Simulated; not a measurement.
# Ru2F6, BLYP: a self-consistent calculation at fixed positions

Program: an electronic-structure code (development build), plane waves with its own PAW datasets. The cell is strained, with displaced atoms. It was generated, and needn't be a real material.

## Input

Lengths are in Å, energies in eV and positions fractional. Keys for the starting density, mixing and convergence are left out.

```yaml
crystal:
  lattice:
    - [0.020328, -2.330406, 4.243863]
    - [2.303433, -1.720666, -4.48659]
    - [3.265535, 1.751018, 4.534038]
  atoms:
    - { symbol: Ru, position: [0.992588, 0.9957, 0.00386] }
    - { symbol: Ru, position: [0.494876, 0.496284, 0.493991] }
    - { symbol: F, position: [0.392815, 0.896517, 0.74792] }
    - { symbol: F, position: [0.090955, 0.256648, 0.754046] }
    - { symbol: F, position: [0.746132, 0.587828, 0.756517] }
    - { symbol: F, position: [0.602267, 0.088647, 0.252243] }
    - { symbol: F, position: [0.901902, 0.751018, 0.248096] }
    - { symbol: F, position: [0.241731, 0.397115, 0.246625] }
kpoints:
  mp_grid: { grid: [5, 4, 4], shift: [0.5, 0.0, 0.5] }
magnetization:
  spin_polarized: false
scf:
  occupations: { method: cold, width: 0.0195 }
  lower_state_search: "off"
hamiltonian:
  pseudopotentials: { kind: paw }
  xc: blyp
basis:
  ecutwfc: 420
```

## Result

- Free energy: -16645.6129 eV per cell, -2080.7016 eV per atom (its zero depends on the PAW datasets)
- Energy extrapolated to zero smearing: -16645.6130 eV per cell
- Valence electrons: 74
- k-points at the start of the run: 40
- Spin: not polarised

Electrons near each atom are the smooth valence density's integral over a sphere (radii in Å: Ru 1.40, F 0.96). The spheres may overlap, only waves up to 11 Å⁻¹ are summed, and the values aren't ionic charges.

| Atom | Electrons |
|---|---|
| Ru 1 | 15.62 |
| Ru 2 | 15.28 |
| F 3 | 6.76 |
| F 4 | 6.72 |
| F 5 | 6.70 |
| F 6 | 6.78 |
| F 7 | 6.73 |
| F 8 | 6.72 |

Long-wave Fourier components of the smooth valence density, as its integral over the cell times exp(-iG·r), in electrons:

| h k l | d, Å | Re | Im |
|---|---|---|---|
| 0 0 1 | 4.735 | 0.45 | -0.75 |
| 1 -1 1 | 4.385 | 1.12 | -1.26 |
| 0 1 0 | 4.159 | -0.30 | 0.04 |
| 1 0 0 | 3.699 | 0.63 | 0.24 |
| 0 1 -1 | 3.688 | 23.0 | 1.29 |
| 1 -1 0 | 3.632 | 23.0 | 0.91 |
| 1 0 1 | 3.575 | 23.8 | 0.88 |
| 1 -1 2 | 2.918 | 17.7 | 0.13 |
| 0 1 1 | 2.759 | 15.9 | -0.26 |
| 1 -2 1 | 2.659 | 2.25 | 0.24 |
| 1 0 -1 | 2.522 | 14.6 | 0.74 |
| 1 0 2 | 2.407 | -0.98 | -0.82 |
| 2 -1 1 | 2.379 | 0.45 | 0.69 |
| 1 -2 2 | 2.371 | 24.0 | -1.71 |

This state isn't known to be the ground state.
